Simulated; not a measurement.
# K2PBr6, LDA: a self-consistent calculation at fixed positions

Program: an electronic-structure code (development build), plane waves with its own PAW datasets. The cell is a known structure type with other elements put in, then strained and with its atoms displaced. It was generated, and needn't be a real material.

## Input

Lengths are in Å, energies in eV and positions fractional. Keys for the starting density, mixing and convergence are left out.

```yaml
crystal:
  lattice:
    - [-0.064612, 5.400318, 5.413374]
    - [5.266282, 0.04956, 5.299203]
    - [5.287936, 5.307801, 0.027906]
  atoms:
    - { symbol: K, position: [0.255496, 0.246865, 0.257074] }
    - { symbol: K, position: [0.712621, 0.77732, 0.771175] }
    - { symbol: P, position: [0.988288, 0.034609, 0.018432] }
    - { symbol: Br, position: [0.7676, 0.205155, 0.285827] }
    - { symbol: Br, position: [0.257818, 0.758732, 0.2338] }
    - { symbol: Br, position: [0.289411, 0.728192, 0.689613] }
    - { symbol: Br, position: [0.740356, 0.228019, 0.793302] }
    - { symbol: Br, position: [0.258725, 0.258503, 0.736853] }
    - { symbol: Br, position: [0.727719, 0.776062, 0.252062] }
kpoints:
  mp_grid: { grid: [3, 3, 3], shift: [0.5, 0.0, 0.5] }
magnetization:
  spin_polarized: false
scf:
  occupations: { method: gaussian, width: 0.0141 }
  lower_state_search: "off"
hamiltonian:
  pseudopotentials: { kind: paw }
  xc: lda
basis:
  ecutwfc: 420
```

## Result

- Free energy: -19888.2713 eV per cell, -2209.8079 eV per atom (its zero depends on the PAW datasets)
- Energy extrapolated to zero smearing: -19888.2690 eV per cell
- Valence electrons: 65
- k-points at the start of the run: 14
- Spin: not polarised

Electrons near each atom are the smooth valence density's integral over a sphere (radii in Å: K 1.40, P 1.39, Br 1.40). The spheres may overlap, only waves up to 11 Å⁻¹ are summed, and the values aren't ionic charges.

| Atom | Electrons |
|---|---|
| K 1 | 7.77 |
| K 2 | 7.77 |
| P 3 | 4.03 |
| Br 4 | 6.03 |
| Br 5 | 5.97 |
| Br 6 | 5.90 |
| Br 7 | 5.99 |
| Br 8 | 5.94 |
| Br 9 | 5.94 |

Long-wave Fourier components of the smooth valence density, as its integral over the cell times exp(-iG·r), in electrons:

| h k l | d, Å | Re | Im |
|---|---|---|---|
| 1 0 0 | 6.255 | -0.80 | 0.07 |
| 1 1 1 | 6.155 | 2.18 | -0.98 |
| 0 0 1 | 6.112 | 2.53 | -0.87 |
| 0 1 0 | 6.080 | 7.56 | -0.56 |
| 1 1 0 | 5.340 | -0.46 | 0.66 |
| 1 0 1 | 5.328 | -0.43 | 0.32 |
| 0 1 1 | 5.309 | 0.58 | -2.98 |
| 2 1 1 | 3.823 | 5.96 | -0.43 |
| 1 0 -1 | 3.796 | 6.26 | 5.23 |
| 1 -1 0 | 3.775 | 6.06 | 7.20 |
| 1 1 2 | 3.746 | 7.03 | -3.03 |
| 1 2 1 | 3.735 | 6.29 | -4.07 |
| 0 1 -1 | 3.723 | 6.00 | 1.02 |
| 2 1 0 | 3.258 | 1.98 | 0.18 |

This state isn't known to be the ground state.
